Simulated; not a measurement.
# MgZnAg2, a composed functional: a self-consistent calculation at fixed positions

Program: an electronic-structure code (development build), plane waves with its own PAW datasets. The cell is strained, with displaced atoms. It was generated, and needn't be a real material.

## Input

Lengths are in Å, energies in eV and positions fractional. Keys for the starting density, mixing and convergence are left out.

```yaml
crystal:
  lattice:
    - [-0.001428, 3.205762, 3.198135]
    - [3.234159, -0.022283, 3.21899]
    - [3.225647, 3.218106, -0.013771]
  atoms:
    - { symbol: Mg, position: [0.017093, 0.005749, 0.964715] }
    - { symbol: Zn, position: [0.492133, 0.527983, 0.507842] }
    - { symbol: Ag, position: [0.230945, 0.24992, 0.259358] }
    - { symbol: Ag, position: [0.760817, 0.753416, 0.734704] }
kpoints:
  mp_grid: { grid: [5, 5, 5], shift: [0.0, 0.5, 0.0] }
magnetization:
  spin_polarized: false
scf:
  occupations: { method: fermi_dirac }
  lower_state_search: "off"
hamiltonian:
  pseudopotentials: { kind: paw }
  xc: { exchange: pbe, correlation: pbe }
basis:
  ecutwfc: 420
```

## Result

- Free energy: -20424.5114 eV per cell, -5106.1279 eV per atom (its zero depends on the PAW datasets)
- Energy extrapolated to zero smearing: -20424.4896 eV per cell
- Valence electrons: 60
- k-points at the start of the run: 63
- Spin: not polarised

Electrons near each atom are the smooth valence density's integral over a sphere (radii in Å: Mg 1.40, Zn 1.40, Ag 1.40). The spheres may overlap, only waves up to 11 Å⁻¹ are summed, and the values aren't ionic charges.

| Atom | Electrons |
|---|---|
| Mg 1 | 9.09 |
| Zn 2 | 11.21 |
| Ag 3 | 18.15 |
| Ag 4 | 18.15 |

Long-wave Fourier components of the smooth valence density, as its integral over the cell times exp(-iG·r), in electrons:

| h k l | d, Å | Re | Im |
|---|---|---|---|
| 0 1 0 | 3.741 | -1.17 | 1.36 |
| 0 0 1 | 3.728 | -4.03 | 2.14 |
| 1 0 0 | 3.709 | 1.06 | -1.23 |
| 1 1 1 | 3.707 | -2.28 | 2.22 |
| 0 1 1 | 3.231 | -10.8 | -0.82 |
| 1 0 1 | 3.223 | -10.5 | -0.34 |
| 1 1 0 | 3.215 | -10.4 | -2.58 |
| 0 1 -1 | 2.289 | 32.5 | -3.04 |
| 1 -1 0 | 2.285 | 32.6 | 1.84 |
| 1 2 1 | 2.281 | 32.3 | -1.70 |
| 1 1 2 | 2.278 | 32.2 | 1.28 |
| 1 0 -1 | 2.276 | 32.1 | -1.16 |
| 2 1 1 | 2.264 | 32.3 | 0.09 |
| 0 2 1 | 1.952 | 0.76 | 3.29 |

This state isn't known to be the ground state.
